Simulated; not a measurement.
# Er2Cl2O4H4, a composed functional: a self-consistent calculation at fixed positions

Program: an electronic-structure code (development build), plane waves with its own PAW datasets. The cell is strained, with displaced atoms. It was generated, and needn't be a real material.

## Input

Lengths are in Å, energies in eV and positions fractional. Keys for the starting density, mixing and convergence are left out.

```yaml
crystal:
  lattice:
    - [6.264314, -0.062534, 0.047912]
    - [-0.036168, 3.76003, 0.010177]
    - [-1.814188, 0.036519, 6.449638]
  atoms:
    - { symbol: Er, position: [0.287676, 0.242394, 0.118867] }
    - { symbol: Er, position: [0.687143, 0.778253, 0.881892] }
    - { symbol: Cl, position: [0.231428, 0.780424, 0.455342] }
    - { symbol: Cl, position: [0.755281, 0.252812, 0.550098] }
    - { symbol: O, position: [0.11721, 0.747332, 0.913903] }
    - { symbol: O, position: [0.897891, 0.216719, 0.096474] }
    - { symbol: H, position: [0.107776, 0.725546, 0.777995] }
    - { symbol: H, position: [0.871551, 0.212273, 0.229103] }
    - { symbol: O, position: [0.552479, 0.793592, 0.166737] }
    - { symbol: O, position: [0.466089, 0.219647, 0.821782] }
    - { symbol: H, position: [0.656183, 0.739529, 0.308935] }
    - { symbol: H, position: [0.337814, 0.22244, 0.694866] }
kpoints:
  mp_grid: { grid: [3, 5, 3], shift: [0.5, 0.0, 0.5] }
magnetization:
  spin_polarized: false
scf:
  occupations: { method: fermi_dirac }
  lower_state_search: "off"
hamiltonian:
  pseudopotentials: { kind: paw }
  xc: { exchange: { b88: 0.49, rpbe: 0.51 }, correlation: lyp }
basis:
  ecutwfc: 420
```

## Result

- Free energy: -28719.0974 eV per cell, -2393.2581 eV per atom (its zero depends on the PAW datasets)
- Energy extrapolated to zero smearing: -28718.5021 eV per cell
- Valence electrons: 86
- k-points at the start of the run: 23
- Spin: not polarised

Electrons near each atom are the smooth valence density's integral over a sphere (radii in Å: Er 1.40, Cl 1.28, O 0.95, H 0.66). The spheres may overlap, only waves up to 11 Å⁻¹ are summed, and the values aren't ionic charges.

| Atom | Electrons |
|---|---|
| Er 1 | 19.79 |
| Er 2 | 19.89 |
| Cl 3 | 6.22 |
| Cl 4 | 6.22 |
| O 5 | 5.91 |
| O 6 | 5.86 |
| H 7 | 1.25 |
| H 8 | 1.12 |
| O 9 | 5.82 |
| O 10 | 5.86 |
| H 11 | 0.92 |
| H 12 | 0.96 |

Long-wave Fourier components of the smooth valence density, as the integral over the cell of the density times exp(-iG·r), in electrons:

| h k l | d, Å | Re | Im |
|---|---|---|---|
| 0 0 1 | 6.463 | 31.7 | 0.00 |
| 1 0 0 | 6.043 | -12.8 | -0.61 |
| 1 0 -1 | 5.141 | 11.8 | 1.97 |
| 1 0 1 | 3.928 | -22.2 | -3.05 |
| 0 1 0 | 3.759 | 7.91 | -0.26 |
| 0 1 1 | 3.258 | -11.5 | 0.53 |
| 0 1 -1 | 3.242 | 18.6 | 0.38 |
| 0 0 2 | 3.232 | 5.80 | -0.81 |
| 1 0 -2 | 3.225 | 24.3 | 1.50 |
| 1 -1 0 | 3.217 | 14.8 | 3.64 |
| 1 1 0 | 3.167 | -19.7 | 0.07 |
| 2 0 -1 | 3.064 | -17.2 | -5.01 |
| 1 -1 -1 | 3.063 | 16.5 | 6.90 |
| 2 0 0 | 3.021 | -20.9 | -5.35 |

This state isn't known to be the ground state. Spin polarisation was switched off, and a magnetic state may lie much lower.
